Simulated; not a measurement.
# Bi2Ba2S7SeB2, PBE: a self-consistent calculation at fixed positions

Program: an electronic-structure code (development build), plane waves with its own PAW datasets. The cell is a crystal's, with a point defect. It was generated, and needn't be a real material.

## Input

Lengths are in Å, energies in eV and positions fractional. Keys for the starting density, mixing and convergence are left out.

```yaml
crystal:
  lattice:
    - [0.127873, 6.315725, 0.097154]
    - [7.544642, -3.004422, -0.12374]
    - [1.617895, -0.084052, -7.528881]
  atoms:
    - { symbol: Bi, position: [0.440426, 0.899451, 0.247104] }
    - { symbol: Bi, position: [0.543305, 0.096412, 0.735614] }
    - { symbol: Ba, position: [0.820807, 0.654944, 0.687827] }
    - { symbol: Ba, position: [0.182138, 0.369115, 0.305309] }
    - { symbol: S, position: [0.325899, 0.670724, 0.55942] }
    - { symbol: Se, position: [0.642417, 0.319938, 0.460541] }
    - { symbol: S, position: [0.978168, 0.926756, 0.331744] }
    - { symbol: S, position: [0.04198, 0.073528, 0.683589] }
    - { symbol: S, position: [0.613226, 0.731801, 0.065192] }
    - { symbol: S, position: [0.914141, 0.280627, 0.937596] }
    - { symbol: S, position: [0.404415, 0.287868, 0.937187] }
    - { symbol: S, position: [0.080588, 0.704622, 0.079233] }
    - { symbol: B, position: [0.884531, 0.801367, 0.148014] }
    - { symbol: B, position: [0.078964, 0.191657, 0.849304] }
kpoints:
  mp_grid: { grid: [3, 3, 3], shift: [0.0, 0.5, 0.0] }
magnetization:
  spin_polarized: false
scf:
  occupations: { method: fermi_dirac }
  lower_state_search: "off"
hamiltonian:
  pseudopotentials: { kind: paw }
  xc: pbe
basis:
  ecutwfc: 420
```

## Result

- Free energy: -48799.4007 eV per cell, -3485.6715 eV per atom (its zero depends on the PAW datasets)
- Energy extrapolated to zero smearing: -48799.4007 eV per cell
- Valence electrons: 114
- k-points at the start of the run: 14
- Spin: not polarised

Electrons near each atom are the smooth valence density's integral over a sphere (radii in Å: Bi 1.40, Ba 1.40, S 1.32, Se 1.40, B 1.15). The spheres may overlap, only waves up to 11 Å⁻¹ are summed, and the values aren't ionic charges.

| Atom | Electrons |
|---|---|
| Bi 1 | 12.64 |
| Bi 2 | 12.75 |
| Ba 3 | 7.33 |
| Ba 4 | 7.32 |
| S 5 | 5.21 |
| Se 6 | 15.15 |
| S 7 | 5.42 |
| S 8 | 5.58 |
| S 9 | 5.56 |
| S 10 | 5.59 |
| S 11 | 5.28 |
| S 12 | 5.48 |
| B 13 | 3.30 |
| B 14 | 3.41 |

Long-wave Fourier components of the smooth valence density, as its integral over the cell times exp(-iG·r), in electrons:

| h k l | d, Å | Re | Im |
|---|---|---|---|
| 0 0 1 | 7.510 | -8.69 | -2.17 |
| 0 1 0 | 7.417 | 9.36 | -7.83 |
| 0 1 1 | 5.977 | 18.4 | 10.3 |
| 1 0 0 | 5.905 | -14.2 | 5.92 |
| 1 -1 0 | 5.712 | -12.3 | -9.24 |
| 1 -1 -1 | 4.817 | -2.38 | 7.74 |
| 1 0 1 | 4.780 | -1.99 | -5.32 |
| 0 1 -1 | 4.777 | -9.44 | 6.34 |
| 1 0 -1 | 4.515 | 16.7 | -7.05 |
| 1 -1 1 | 4.317 | 12.7 | 11.3 |
| 1 1 0 | 3.982 | -1.69 | 3.27 |
| 1 -2 0 | 3.808 | -0.65 | -1.29 |
| 1 1 1 | 3.773 | -21.2 | -5.76 |
| 0 0 2 | 3.755 | -8.34 | 0.95 |

This state isn't known to be the ground state.
